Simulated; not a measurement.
# HB2, a composed functional: a self-consistent calculation at fixed positions

Program: an electronic-structure code (development build), plane waves with its own PAW datasets. The cell is a known structure type with other elements put in, at an estimated volume. It was generated, and needn't be a real material.

## Input

Lengths are in Å, energies in eV and positions fractional. Keys for the starting density, mixing and convergence are left out.

```yaml
crystal:
  lattice:
    - [0.0, 2.37675, 0.0]
    - [2.37675, 0.0, 0.0]
    - [1.188375, 1.188375, -2.919317]
  atoms:
    - { symbol: H, position: [0.0, 0.0, 0.0] }
    - { symbol: B, position: [0.333, 0.333, 0.334] }
    - { symbol: B, position: [0.667, 0.667, 0.666] }
kpoints:
  mp_grid: { grid: [6, 6, 4], shift: [0, 0, 0] }
magnetization:
  spin_polarized: false
scf:
  occupations: { method: gaussian, width: 0.028 }
hamiltonian:
  pseudopotentials: { kind: paw }
  xc: { preset: r2scan0, exx: 0.373 }
basis:
  ecutwfc: 500
```

## Result

The hybrid ran on the mesh above. Its free energy and density were then corrected to a 8×8×6 mesh, by adding the change that an r2SCAN run showed between the two meshes.

- Free energy: -324.4673 eV per cell, -108.1558 eV per atom (its zero depends on the PAW datasets)
- Valence electrons: 7
- k-points at the start of the run: 47
- Spin: not polarised

Electrons near each atom are the smooth valence density's integral over a sphere (radii in Å: H 0.66, B 1.15). The spheres may overlap, only waves up to 11 Å⁻¹ are summed, and the values aren't ionic charges.

| Atom | Electrons |
|---|---|
| H 1 | 0.57 |
| B 2 | 2.99 |
| B 3 | 2.99 |

Long-wave Fourier components of the smooth valence density, as its integral over the cell times exp(-iG·r), in electrons:

| h k l | d, Å | Re | Im |
|---|---|---|---|
| 0 0 1 | 2.919 | -0.63 | 0.00 |
| 0 1 0 | 2.201 | -0.24 | 0.00 |
| 0 1 1 | 2.201 | -0.24 | 0.00 |
| 1 0 0 | 2.201 | -0.24 | 0.00 |
| 1 0 1 | 2.201 | -0.24 | 0.00 |
| 1 1 1 | 1.681 | 0.61 | 0.00 |
| 1 -1 0 | 1.681 | 0.60 | 0.00 |
| 0 1 2 | 1.506 | 0.19 | 0.00 |
| 0 1 -1 | 1.506 | 0.18 | 0.00 |
| 1 0 2 | 1.506 | 0.19 | 0.00 |
| 1 0 -1 | 1.506 | 0.18 | 0.00 |
| 0 0 2 | 1.460 | 0.34 | 0.00 |
| 1 1 0 | 1.456 | 0.25 | 0.00 |
| 1 1 2 | 1.456 | 0.25 | 0.00 |

This state isn't known to be the ground state.
